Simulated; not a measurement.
# BaSnAg2Se4, r2SCAN with spin-orbit coupling: a self-consistent calculation at fixed positions

Program: an electronic-structure code (development build), plane waves with its own PAW datasets. The cell is strained, with displaced atoms. It was generated, and needn't be a real material.

## Input

Lengths are in Å, energies in eV and positions fractional. Keys for the starting density, mixing and convergence are left out.

```yaml
crystal:
  lattice:
    - [-3.471782, 3.530595, 4.013793]
    - [3.443754, -3.868381, 4.293704]
    - [3.529244, 3.922901, -4.317624]
  atoms:
    - { symbol: Ba, position: [0.999702, 0.013564, 0.010579] }
    - { symbol: Sn, position: [0.507958, 0.496655, 0.992615] }
    - { symbol: Ag, position: [0.695574, 0.203301, 0.498976] }
    - { symbol: Ag, position: [0.301995, 0.816882, 0.498246] }
    - { symbol: Se, position: [0.521035, 0.531135, 0.388021] }
    - { symbol: Se, position: [0.124618, 0.099398, 0.592279] }
    - { symbol: Se, position: [0.465714, 0.870467, 0.992346] }
    - { symbol: Se, position: [0.864364, 0.45977, 0.975324] }
kpoints:
  mp_grid: { grid: [4, 4, 4], shift: [0.5, 0.0, 0.5] }
magnetization:
  noncollinear: true
  spin_orbit: true
scf:
  occupations: { method: fermi_dirac, width: 0.0176 }
hamiltonian:
  pseudopotentials: { kind: paw_fr }
  xc: r2scan
basis:
  ecutwfc: 500
```

## Result

- Free energy: -49077.8705 eV per cell, -6134.7338 eV per atom (its zero depends on the PAW datasets)
- Energy extrapolated to zero smearing: -49077.8705 eV per cell
- Valence electrons: 126
- k-points at the start of the run: 32
- Spin: spinor wavefunctions, with every site's spin moment under 0.01 μB

Electrons near each atom are the smooth valence density's integral over a sphere (radii in Å: Ba 1.40, Sn 1.40, Ag 1.40, Se 1.40). The spheres may overlap, only waves up to 11 Å⁻¹ are summed, and the values aren't ionic charges.

| Atom | Electrons |
|---|---|
| Ba 1 | 7.32 |
| Sn 2 | 12.39 |
| Ag 3 | 18.04 |
| Ag 4 | 18.14 |
| Se 5 | 15.10 |
| Se 6 | 15.22 |
| Se 7 | 15.09 |
| Se 8 | 15.24 |

Long-wave Fourier components of the smooth valence density, as the integral over the cell of the density times exp(-iG·r), in electrons:

| h k l | d, Å | Re | Im |
|---|---|---|---|
| 0 1 -1 | 5.772 | -25.7 | -1.02 |
| 1 0 -1 | 5.351 | -1.08 | 0.60 |
| 1 0 0 | 5.323 | -23.9 | 0.00 |
| 0 1 0 | 5.320 | 0.56 | -0.31 |
| 0 0 1 | 5.125 | -9.66 | 1.25 |
| 1 -1 0 | 5.048 | -10.4 | -3.85 |
| 1 1 -1 | 4.143 | -37.8 | 0.01 |
| 1 -1 1 | 3.717 | 5.39 | -0.08 |
| 1 -1 -1 | 3.486 | 0.28 | 5.67 |
| 1 1 -2 | 3.321 | 27.7 | -34.4 |
| 0 2 -1 | 3.286 | 29.1 | 29.8 |
| 0 1 -2 | 3.149 | 11.9 | 25.2 |
| 1 1 0 | 3.131 | 33.7 | -36.0 |
| 2 0 -1 | 3.126 | 30.3 | 33.2 |

This state isn't known to be the ground state.
